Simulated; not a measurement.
# Zn5Er, r2SCAN: a self-consistent calculation at fixed positions

Program: an electronic-structure code (development build), plane waves with its own PAW datasets. The cell is a known structure type with other elements put in, at an estimated volume. It was generated, and needn't be a real material.

## Input

Lengths are in Å, energies in eV and positions fractional. Keys for the starting density, mixing and convergence are left out.

```yaml
crystal:
  lattice:
    - [2.641165, 4.574632, 0.0]
    - [-2.641165, 4.574632, 0.0]
    - [0.0, 0.0, 4.19322]
  atoms:
    - { symbol: Zn, position: [0.3333, 0.3334, 0.0] }
    - { symbol: Zn, position: [0.6666, 0.6667, 0.0] }
    - { symbol: Er, position: [0.0, 0.0, 0.0] }
    - { symbol: Zn, position: [0.5, 0.5, 0.5] }
    - { symbol: Zn, position: [0.5, 0.0, 0.5] }
    - { symbol: Zn, position: [0.0, 0.5, 0.5] }
kpoints:
  mp_grid: { grid: [4, 4, 4], shift: [0.0, 0.0, 0.0] }
magnetization:
  spin_polarized: false
scf:
  occupations: { method: fermi_dirac }
  lower_state_search: standard
hamiltonian:
  pseudopotentials: { kind: paw }
  xc: r2scan
basis:
  ecutwfc: 500
```

## Result

- Free energy: -28726.8723 eV per cell, -4787.8121 eV per atom (its zero depends on the PAW datasets)
- Energy extrapolated to zero smearing: -28726.6587 eV per cell
- Valence electrons: 82
- k-points at the start of the run: 36 (the crystal's symmetry wasn't imposed)
- Spin: not polarised

Electrons near each atom are the smooth valence density's integral over a sphere (radii in Å: Zn 1.40, Er 1.40). The spheres may overlap, only waves up to 11 Å⁻¹ are summed, and the values aren't ionic charges.

| Atom | Electrons |
|---|---|
| Zn 1 | 11.46 |
| Zn 2 | 11.46 |
| Er 3 | 19.88 |
| Zn 4 | 11.47 |
| Zn 5 | 11.48 |
| Zn 6 | 11.48 |

Long-wave Fourier components of the smooth valence density, as its integral over the cell times exp(-iG·r), in electrons:

| h k l | d, Å | Re | Im |
|---|---|---|---|
| 1 1 0 | 4.575 | -2.35 | 0.00 |
| 1 0 0 | 4.575 | -2.35 | 0.00 |
| 0 1 0 | 4.575 | -2.35 | 0.00 |
| 0 0 1 | 4.193 | 7.40 | 0.00 |
| 1 1 1 | 3.091 | 14.8 | 0.00 |
| 1 1 -1 | 3.091 | 14.8 | 0.00 |
| 0 1 1 | 3.091 | 14.8 | 0.00 |
| 0 1 -1 | 3.091 | 14.8 | 0.00 |
| 1 0 1 | 3.091 | 14.8 | 0.00 |
| 1 0 -1 | 3.091 | 14.8 | 0.00 |
| 1 2 0 | 2.641 | 21.1 | 0.00 |
| 2 1 0 | 2.641 | 21.1 | 0.00 |
| 1 -1 0 | 2.641 | 21.1 | 0.01 |
| 2 2 0 | 2.287 | 25.9 | 0.00 |

This state isn't known to be the ground state.
